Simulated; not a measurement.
# KCl, PBE: a self-consistent calculation at fixed positions

Program: an electronic-structure code (development build), plane waves with its own PAW datasets. The cell is a known structure type with other elements put in, at an estimated volume. It was generated, and needn't be a real material.

## Input

Lengths are in Å, energies in eV and positions fractional. Keys for the starting density, mixing and convergence are left out.

```yaml
crystal:
  lattice:
    - [4.873594, 0.0, 0.0]
    - [0.0, 4.873594, 0.0]
    - [0.0, 0.0, 4.873594]
  atoms:
    - { symbol: K, position: [0.0, 0.0, 0.0] }
    - { symbol: Cl, position: [0.5, 0.5, 0.5] }
kpoints:
  mp_grid: { grid: [4, 4, 4], shift: [0.0, 0.0, 0.0] }
magnetization:
  spin_polarized: false
scf:
  occupations: { method: fermi_dirac, width: 0.0415 }
  lower_state_search: "off"
hamiltonian:
  pseudopotentials: { kind: paw }
  xc: pbe
basis:
  ecutwfc: 420
```

## Result

- Free energy: -2620.1534 eV per cell, -1310.0767 eV per atom (its zero depends on the PAW datasets)
- Energy extrapolated to zero smearing: -2620.1534 eV per cell
- Valence electrons: 16
- k-points at the start of the run: 10
- Spin: not polarised

Electrons near each atom are the smooth valence density's integral over a sphere (radii in Å: K 1.40, Cl 1.28). The spheres may overlap, only waves up to 11 Å⁻¹ are summed, and the values aren't ionic charges.

| Atom | Electrons |
|---|---|
| K 1 | 7.74 |
| Cl 2 | 6.14 |

Long-wave Fourier components of the smooth valence density, as its integral over the cell times exp(-iG·r), in electrons:

| h k l | d, Å | Re | Im |
|---|---|---|---|
| 0 0 1 | 4.874 | 1.06 | 0.00 |
| 0 1 0 | 4.874 | 1.06 | 0.00 |
| 1 0 0 | 4.874 | 1.06 | 0.00 |
| 0 1 1 | 3.446 | 9.87 | 0.00 |
| 0 1 -1 | 3.446 | 9.87 | 0.00 |
| 1 0 1 | 3.446 | 9.87 | 0.00 |
| 1 0 -1 | 3.446 | 9.87 | 0.00 |
| 1 1 0 | 3.446 | 9.87 | 0.00 |
| 1 -1 0 | 3.446 | 9.87 | 0.00 |
| 1 1 1 | 2.814 | 1.68 | 0.00 |
| 1 1 -1 | 2.814 | 1.68 | 0.00 |
| 1 -1 1 | 2.814 | 1.68 | 0.00 |
| 1 -1 -1 | 2.814 | 1.68 | 0.00 |
| 0 0 2 | 2.437 | 6.40 | 0.00 |

This state isn't known to be the ground state.
